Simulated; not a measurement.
# Cu6Se2I2, PBE +U: a self-consistent calculation at fixed positions

Program: an electronic-structure code (development build), plane waves with its own PAW datasets. The cell is a known structure type with other elements put in, at an estimated volume. It was generated, and needn't be a real material.

## Input

Lengths are in Å, energies in eV and positions fractional. Keys for the starting density, mixing and convergence are left out.

```yaml
crystal:
  lattice:
    - [4.66812803, 4.66812803, 0.0]
    - [0.0, 4.66812803, 4.66812803]
    - [4.66812803, 0.0, 4.66812803]
  atoms:
    - { symbol: Cu, position: [0.201, 0.6885, 0.329] }
    - { symbol: Cu, position: [0.701, 0.1885, 0.829] }
    - { symbol: Cu, position: [0.329, 0.201, 0.6885] }
    - { symbol: Cu, position: [0.829, 0.701, 0.1885] }
    - { symbol: Cu, position: [0.1885, 0.829, 0.701] }
    - { symbol: Cu, position: [0.6885, 0.329, 0.201] }
    - { symbol: Se, position: [0.01595, 0.01595, 0.01595] }
    - { symbol: Se, position: [0.51595, 0.51595, 0.51595] }
    - { symbol: I, position: [0.25, 0.25, 0.25] }
    - { symbol: I, position: [0.75, 0.75, 0.75] }
kpoints:
  mp_grid: { grid: [4, 4, 4], shift: [0.0, 0.0, 0.0] }
magnetization:
  spin_polarized: false
scf:
  occupations: { method: tetrahedron }
hamiltonian:
  pseudopotentials: { kind: paw }
  xc: pbe
  hubbard:
    projectors: all-electron-ortho-atomic
    sites: [{ species: Cu, l: d, u_eff: 3.89 }]
basis:
  ecutwfc: 420
```

## Result

- Free energy: -65713.2199 eV per cell, -6571.3220 eV per atom (its zero depends on the PAW datasets)
- Valence electrons: 180
- k-points at the start of the run: 14
- Spin: not polarised

Electrons near each atom are the smooth valence density's integral over a sphere (radii in Å: Cu 1.40, Se 1.40, I 1.40). The spheres may overlap, only waves up to 11 Å⁻¹ are summed, and the values aren't ionic charges.

| Atom | Electrons |
|---|---|
| Cu 1 | 18.39 |
| Cu 2 | 18.39 |
| Cu 3 | 18.39 |
| Cu 4 | 18.39 |
| Cu 5 | 18.39 |
| Cu 6 | 18.39 |
| Se 7 | 15.26 |
| Se 8 | 15.26 |
| I 9 | 15.08 |
| I 10 | 15.08 |

Eigenvalues of the Hubbard occupation matrices (for one spin):

- Cu 1 3d: 0.98 0.99 0.99 0.99 1.00
- Cu 2 3d: 0.98 0.99 0.99 0.99 1.00
- Cu 3 3d: 0.98 0.99 0.99 0.99 1.00
- Cu 4 3d: 0.98 0.99 0.99 0.99 1.00
- Cu 5 3d: 0.98 0.99 0.99 0.99 1.00
- Cu 6 3d: 0.98 0.99 0.99 0.99 1.00

Long-wave Fourier components of the smooth valence density, as its integral over the cell times exp(-iG·r), in electrons:

| h k l | d, Å | Re | Im |
|---|---|---|---|
| 1 1 0 | 4.668 | 25.7 | 18.8 |
| 0 1 1 | 4.668 | 25.7 | 18.8 |
| 1 0 1 | 4.668 | 25.7 | 18.8 |
| 1 2 1 | 3.301 | 12.8 | 1.97 |
| 1 -1 0 | 3.301 | 16.4 | -42.9 |
| 2 1 1 | 3.301 | 12.8 | 1.97 |
| 0 1 -1 | 3.301 | 16.4 | -42.9 |
| 1 0 -1 | 3.301 | 16.4 | 42.9 |
| 1 1 2 | 3.301 | 12.8 | 1.97 |
| 0 2 0 | 2.695 | -56.1 | -16.2 |
| 2 0 0 | 2.695 | -56.1 | -16.2 |
| 2 2 2 | 2.695 | -78.4 | -43.5 |
| 0 0 2 | 2.695 | -56.1 | -16.2 |
| 2 2 0 | 2.334 | 85.4 | 3.18 |

This state isn't known to be the ground state.
